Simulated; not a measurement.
# PdF6Cd, a composed functional: a self-consistent calculation at fixed positions

Program: an electronic-structure code (development build), plane waves with its own PAW datasets. The cell is a known structure type with other elements put in, at an estimated volume. It was generated, and needn't be a real material.

## Input

Lengths are in Å, energies in eV and positions fractional. Keys for the starting density, mixing and convergence are left out.

```yaml
crystal:
  lattice:
    - [2.550931, 4.418336, 0.0]
    - [-2.550931, 4.418336, 0.0]
    - [0.0, -2.945557, 4.719397]
  atoms:
    - { symbol: Pd, position: [0.0, 0.0, 0.0] }
    - { symbol: F, position: [0.234, 0.644, 0.745] }
    - { symbol: F, position: [0.867, 0.234, 0.745] }
    - { symbol: F, position: [0.644, 0.867, 0.745] }
    - { symbol: F, position: [0.766, 0.356, 0.255] }
    - { symbol: F, position: [0.133, 0.766, 0.255] }
    - { symbol: F, position: [0.356, 0.133, 0.255] }
    - { symbol: Cd, position: [0.5, 0.5, 0.5] }
kpoints:
  mp_grid: { grid: [4, 4, 4], shift: [0.0, 0.0, 0.0] }
magnetization:
  spin_polarized: false
scf:
  occupations: { method: fermi_dirac, width: 0.0917 }
  lower_state_search: "off"
hamiltonian:
  pseudopotentials: { kind: paw }
  xc: { exchange: { pbe: 0.51, rpw86: 0.49 }, correlation: pbesol }
basis:
  ecutwfc: 420
```

## Result

- Free energy: -20164.6975 eV per cell, -2520.5872 eV per atom (its zero depends on the PAW datasets)
- Energy extrapolated to zero smearing: -20164.6974 eV per cell
- Valence electrons: 80
- k-points at the start of the run: 14
- Spin: not polarised

Electrons near each atom are the smooth valence density's integral over a sphere (radii in Å: Pd 1.40, F 0.96, Cd 1.40). The spheres may overlap, only waves up to 11 Å⁻¹ are summed, and the values aren't ionic charges.

| Atom | Electrons |
|---|---|
| Pd 1 | 17.87 |
| F 2 | 6.73 |
| F 3 | 6.73 |
| F 4 | 6.73 |
| F 5 | 6.73 |
| F 6 | 6.73 |
| F 7 | 6.73 |
| Cd 8 | 19.39 |

Long-wave Fourier components of the smooth valence density, as its integral over the cell times exp(-iG·r), in electrons:

| h k l | d, Å | Re | Im |
|---|---|---|---|
| 0 0 1 | 4.719 | -3.25 | 0.00 |
| 0 1 0 | 4.218 | -0.18 | 0.00 |
| 1 1 -1 | 4.218 | -0.18 | 0.00 |
| 1 0 0 | 4.218 | -0.18 | 0.00 |
| 0 1 -1 | 3.748 | 34.4 | 0.00 |
| 1 0 -1 | 3.748 | 34.4 | 0.00 |
| 1 1 0 | 3.748 | 34.4 | 0.00 |
| 0 1 1 | 2.762 | 17.7 | 0.00 |
| 1 0 1 | 2.762 | 17.7 | 0.00 |
| 1 1 -2 | 2.762 | 17.7 | 0.00 |
| 1 2 -1 | 2.551 | 8.54 | 0.00 |
| 1 -1 0 | 2.551 | 8.54 | 0.00 |
| 2 1 -1 | 2.551 | 8.54 | 0.00 |
| 0 1 -2 | 2.384 | -3.79 | 0.00 |

This state isn't known to be the ground state.
